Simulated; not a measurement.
# Se8Sr4Zn2, a composed functional: a self-consistent calculation at fixed positions

Program: an electronic-structure code (development build), plane waves with its own PAW datasets. The cell is a known structure type with other elements put in, then strained and with its atoms displaced. It was generated, and needn't be a real material.

## Input

Lengths are in Å, energies in eV and positions fractional. Keys for the starting density, mixing and convergence are left out.

```yaml
crystal:
  lattice:
    - [-9.946219, 0.007053, -0.00281]
    - [0.004628, -5.143224, 3.615124]
    - [-0.002603, 5.133798, 3.601716]
  atoms:
    - { symbol: Se, position: [0.437643, 0.176326, 0.574159] }
    - { symbol: Se, position: [0.566146, 0.563843, 0.10161] }
    - { symbol: Se, position: [0.072884, 0.142359, 0.546989] }
    - { symbol: Se, position: [0.965942, 0.568741, 0.129566] }
    - { symbol: Sr, position: [0.744366, 0.396809, 0.739511] }
    - { symbol: Sr, position: [0.270224, 0.724479, 0.34447] }
    - { symbol: Se, position: [0.775264, 0.846306, 0.703183] }
    - { symbol: Se, position: [0.220491, 0.726121, 0.855505] }
    - { symbol: Zn, position: [0.740028, 0.760159, 0.303664] }
    - { symbol: Zn, position: [0.258175, 0.366984, 0.758447] }
    - { symbol: Se, position: [0.766127, 0.108792, 0.258526] }
    - { symbol: Se, position: [0.248096, 0.188263, 0.049195] }
    - { symbol: Sr, position: [0.997051, 0.001904, 0.024875] }
    - { symbol: Sr, position: [0.499289, 0.979669, 0.003857] }
kpoints:
  mp_grid: { grid: [2, 3, 3], shift: [0.0, 0.0, 0.5] }
magnetization:
  spin_polarized: false
scf:
  occupations: { method: fermi_dirac }
  lower_state_search: "off"
hamiltonian:
  pseudopotentials: { kind: paw }
  xc:
    exchange: { pbe: { weight: 1.0, kappa: 1.027, mu: 0.1452 } }
    correlation: pbesol
basis:
  ecutwfc: 420
```

## Result

- Free energy: -64126.7112 eV per cell, -4580.4794 eV per atom (its zero depends on the PAW datasets)
- Energy extrapolated to zero smearing: -64126.5479 eV per cell
- Valence electrons: 192
- k-points at the start of the run: 10
- Spin: not polarised

Electrons near each atom are the smooth valence density's integral over a sphere (radii in Å: Se 1.40, Sr 1.40, Zn 1.40). The spheres may overlap, only waves up to 11 Å⁻¹ are summed, and the values aren't ionic charges.

| Atom | Electrons |
|---|---|
| Se 1 | 15.04 |
| Se 2 | 15.17 |
| Se 3 | 14.89 |
| Se 4 | 14.92 |
| Sr 5 | 8.07 |
| Sr 6 | 8.01 |
| Se 7 | 15.03 |
| Se 8 | 15.22 |
| Zn 9 | 11.58 |
| Zn 10 | 11.81 |
| Se 11 | 15.11 |
| Se 12 | 15.07 |
| Sr 13 | 8.25 |
| Sr 14 | 8.09 |

Long-wave Fourier components of the smooth valence density, as its integral over the cell times exp(-iG·r), in electrons:

| h k l | d, Å | Re | Im |
|---|---|---|---|
| 1 0 0 | 9.946 | 4.82 | -2.91 |
| 0 1 0 | 5.913 | 13.3 | -2.21 |
| 0 0 1 | 5.899 | 20.1 | -1.57 |
| 0 1 -1 | 5.138 | -26.7 | 14.5 |
| 1 -1 0 | 5.086 | 25.7 | 0.46 |
| 1 1 0 | 5.080 | -17.3 | 8.12 |
| 1 0 1 | 5.074 | 24.1 | -11.6 |
| 1 0 -1 | 5.073 | -23.5 | -7.36 |
| 2 0 0 | 4.973 | -33.1 | -2.57 |
| 1 -1 1 | 4.568 | -0.83 | 0.35 |
| 1 1 -1 | 4.563 | 12.1 | -2.41 |
| 2 -1 0 | 3.808 | -10.0 | 17.4 |
| 2 1 0 | 3.804 | -1.17 | -5.57 |
| 2 0 1 | 3.803 | 1.35 | -21.0 |

This state isn't known to be the ground state.
